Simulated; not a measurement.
# V2Cl4, PBE: a self-consistent calculation at fixed positions

Program: an electronic-structure code (development build), plane waves with its own PAW datasets. The cell is a known structure type with other elements put in, at an estimated volume. It was generated, and needn't be a real material.

## Input

Lengths are in Å, energies in eV and positions fractional. Keys for the starting density, mixing and convergence are left out.

```yaml
crystal:
  lattice:
    - [3.52611507, 0.0, 0.0]
    - [-1.76305753, 3.0537087, 0.0]
    - [0.0, -4.07160428, 11.74359153]
  atoms:
    - { symbol: V, position: [0.0, 0.0, 0.0], spin: 2, spin_axis: [0.0, -0.32758, 0.94482] }
    - { symbol: V, position: [0.0, 0.0, 0.5], spin: -2, spin_axis: [0.0, -0.32758, 0.94482] }
    - { symbol: Cl, position: [0.2551, 0.5102, 0.38265] }
    - { symbol: Cl, position: [0.2551, 0.5102, 0.88265] }
    - { symbol: Cl, position: [0.7449, 0.4898, 0.11735] }
    - { symbol: Cl, position: [0.7449, 0.4898, 0.61735] }
kpoints:
  mp_grid: { grid: [6, 6, 2], shift: [0.0, 0.5, 0.5] }
magnetization:
  noncollinear: true
  spin_orbit: false
scf:
  occupations: { method: fermi_dirac }
hamiltonian:
  pseudopotentials: { kind: paw }
  xc: pbe
basis:
  ecutwfc: 420
```

## Result

- Free energy: -10149.6114 eV per cell, -1691.6019 eV per atom (its zero depends on the PAW datasets)
- Energy extrapolated to zero smearing: -10149.6090 eV per cell
- Valence electrons: 54
- k-points at the start of the run: 21
- Spin: spinor wavefunctions
- Total spin moment of the cell: about (0.0, 0.0, 0.0) μB

Electrons near each atom are the smooth valence density's integral over a sphere (radii in Å: V 1.40, Cl 1.28). The spheres may overlap, only waves up to 11 Å⁻¹ are summed, and the values aren't ionic charges. The spin moments are the program's own, under a smooth weight round each atom that overlaps its neighbours', so an atom can show some of a neighbour's spin and they needn't add up to the total.

| Atom | Electrons | Spin moment (x, y, z), μB |
|---|---|---|
| V 1 | 12.12 | 0.00, -0.78, 2.24 |
| V 2 | 12.12 | 0.00, 0.78, -2.24 |
| Cl 3 | 6.30 | 0.00, 0.03, -0.07 |
| Cl 4 | 6.30 | 0.00, -0.03, 0.07 |
| Cl 5 | 6.30 | 0.00, -0.03, 0.07 |
| Cl 6 | 6.30 | 0.00, 0.03, -0.07 |

Long-wave Fourier components of the smooth valence density, as the integral over the cell of the density times exp(-iG·r), in electrons:

| h k l | d, Å | Re | Im |
|---|---|---|---|
| 0 0 2 | 5.872 | 24.8 | 0.00 |
| 1 0 0 | 3.009 | 16.3 | 0.00 |
| 1 -1 0 | 3.009 | 16.3 | 0.00 |
| 0 1 -2 | 3.009 | 16.3 | 0.00 |
| 0 0 4 | 2.936 | 3.35 | 0.00 |
| 0 1 0 | 2.885 | 3.09 | 0.00 |
| 1 0 -2 | 2.885 | 3.09 | 0.00 |
| 1 -1 2 | 2.885 | 3.09 | 0.00 |
| 1 0 2 | 2.509 | 24.8 | 0.00 |
| 1 -1 -2 | 2.509 | 24.8 | 0.00 |
| 0 1 -4 | 2.509 | 24.8 | 0.00 |
| 0 1 2 | 2.308 | 12.0 | 0.00 |
| 1 -1 4 | 2.308 | 12.0 | 0.00 |
| 1 0 -4 | 2.308 | 12.0 | 0.00 |

This state isn't known to be the ground state.
